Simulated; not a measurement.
# K4PtAs2, a composed functional: a self-consistent calculation at fixed positions

Program: an electronic-structure code (development build), plane waves with its own PAW datasets. The cell is a known structure type with other elements put in, at an estimated volume. It was generated, and needn't be a real material.

## Input

Lengths are in Å, energies in eV and positions fractional. Keys for the starting density, mixing and convergence are left out.

```yaml
crystal:
  lattice:
    - [5.68758, 0.0, 0.0]
    - [2.843395, 4.926273, 0.0]
    - [2.843661, 1.642091, 8.853649]
  atoms:
    - { symbol: K, position: [0.7912, 0.7912, 0.6264] }
    - { symbol: K, position: [0.2088, 0.2088, 0.3736] }
    - { symbol: K, position: [0.61521, 0.61521, 0.15437] }
    - { symbol: K, position: [0.38479, 0.38479, 0.84563] }
    - { symbol: Pt, position: [0.0, 0.0, 0.0] }
    - { symbol: As, position: [0.91465, 0.91465, 0.25605] }
    - { symbol: As, position: [0.08535, 0.08535, 0.74395] }
kpoints:
  mp_grid: { grid: [4, 4, 2], shift: [0.5, 0.5, 0.5] }
magnetization:
  spin_polarized: false
scf:
  occupations: { method: fermi_dirac, width: 0.0427 }
  lower_state_search: "off"
hamiltonian:
  pseudopotentials: { kind: paw }
  xc: { exchange: rpw86, correlation: vwn5 }
basis:
  ecutwfc: 420
```

## Result

- Free energy: -28854.9485 eV per cell, -4122.1355 eV per atom (its zero depends on the PAW datasets)
- Energy extrapolated to zero smearing: -28854.9335 eV per cell
- Valence electrons: 84
- k-points at the start of the run: 16
- Spin: not polarised

Electrons near each atom are the smooth valence density's integral over a sphere (radii in Å: K 1.40, Pt 1.40, As 1.40). The spheres may overlap, only waves up to 11 Å⁻¹ are summed, and the values aren't ionic charges.

| Atom | Electrons |
|---|---|
| K 1 | 7.85 |
| K 2 | 7.85 |
| K 3 | 7.84 |
| K 4 | 7.84 |
| Pt 5 | 17.13 |
| As 6 | 14.24 |
| As 7 | 14.24 |

Long-wave Fourier components of the smooth valence density, as its integral over the cell times exp(-iG·r), in electrons:

| h k l | d, Å | Re | Im |
|---|---|---|---|
| 0 0 1 | 8.854 | 13.7 | 0.00 |
| 0 1 0 | 4.844 | 30.1 | 0.00 |
| 1 0 0 | 4.843 | 30.1 | 0.00 |
| 1 1 1 | 4.843 | 30.1 | 0.00 |
| 0 1 1 | 4.619 | 16.5 | 0.00 |
| 1 0 1 | 4.619 | 16.5 | 0.00 |
| 1 1 0 | 4.618 | 16.5 | 0.00 |
| 0 0 2 | 4.427 | -15.5 | 0.00 |
| 0 1 -1 | 3.956 | -5.33 | 0.00 |
| 1 0 -1 | 3.956 | -5.33 | 0.00 |
| 1 1 2 | 3.956 | -5.34 | 0.00 |
| 0 1 2 | 3.612 | 14.0 | 0.00 |
| 1 0 2 | 3.612 | 14.0 | 0.00 |
| 1 1 -1 | 3.612 | 14.0 | 0.00 |

This state isn't known to be the ground state.
